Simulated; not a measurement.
# Mn2O4, PBE: a self-consistent calculation at fixed positions

Program: an electronic-structure code (development build), plane waves with its own PAW datasets. The cell is a known structure type with other elements put in, at an estimated volume. It was generated, and needn't be a real material.

## Input

Lengths are in Å, energies in eV and positions fractional. Keys for the starting density, mixing and convergence are left out.

```yaml
crystal:
  lattice:
    - [4.42921627, 0.0, 0.0]
    - [0.0, 4.42921627, 0.0]
    - [0.0, 0.0, 2.91155274]
  atoms:
    - { symbol: Mn, position: [0.0, 0.0, 0.0], spin: 3.0 }
    - { symbol: Mn, position: [0.5, 0.5, 0.5], spin: 3.0 }
    - { symbol: O, position: [0.304, 0.304, 0.0] }
    - { symbol: O, position: [0.696, 0.696, 0.0] }
    - { symbol: O, position: [0.804, 0.196, 0.5] }
    - { symbol: O, position: [0.196, 0.804, 0.5] }
kpoints:
  mp_grid: { grid: [4, 4, 6], shift: [0.0, 0.0, 0.5] }
magnetization:
  spin_polarized: true
scf:
  occupations: { method: fermi_dirac, width: 0.0629 }
hamiltonian:
  pseudopotentials: { kind: paw }
  xc: pbe
basis:
  ecutwfc: 420
```

## Result

- Free energy: -10067.6280 eV per cell, -1677.9380 eV per atom (its zero depends on the PAW datasets)
- Energy extrapolated to zero smearing: -10067.6212 eV per cell
- Valence electrons: 54
- k-points at the start of the run: 48 (the crystal's symmetry wasn't imposed)
- Spin: collinear
- Total spin moment of the cell: about 0.0 μB

Electrons near each atom are the smooth valence density's integral over a sphere (radii in Å: Mn 1.40, O 0.95). The spheres may overlap, only waves up to 11 Å⁻¹ are summed, and the values aren't ionic charges. The spin moments are the program's own, from other spheres that don't overlap.

| Atom | Electrons | Spin moment, μB |
|---|---|---|
| Mn 1 | 15.74 | -2.26 |
| Mn 2 | 15.74 | 2.26 |
| O 3 | 5.71 | 0.04 |
| O 4 | 5.71 | 0.04 |
| O 5 | 5.71 | -0.04 |
| O 6 | 5.71 | -0.04 |

Long-wave Fourier components of the smooth valence density, as its integral over the cell times exp(-iG·r), in electrons:

| h k l | d, Å | Re | Im |
|---|---|---|---|
| 1 1 0 | 3.132 | 22.8 | 0.00 |
| 1 -1 0 | 3.132 | 22.8 | 0.00 |
| 0 1 1 | 2.433 | 12.7 | 0.00 |
| 0 1 -1 | 2.433 | 12.7 | 0.00 |
| 1 0 1 | 2.433 | 12.7 | 0.00 |
| 1 0 -1 | 2.433 | 12.7 | 0.00 |
| 0 2 0 | 2.215 | 5.83 | 0.00 |
| 2 0 0 | 2.215 | 5.83 | 0.00 |
| 1 1 1 | 2.132 | -11.7 | 0.00 |
| 1 1 -1 | 2.132 | -11.7 | 0.00 |
| 1 -1 1 | 2.132 | 11.7 | 0.00 |
| 1 -1 -1 | 2.132 | 11.7 | 0.00 |
| 1 2 0 | 1.981 | 7.05 | 0.00 |
| 1 -2 0 | 1.981 | -7.05 | 0.00 |

This state isn't known to be the ground state.
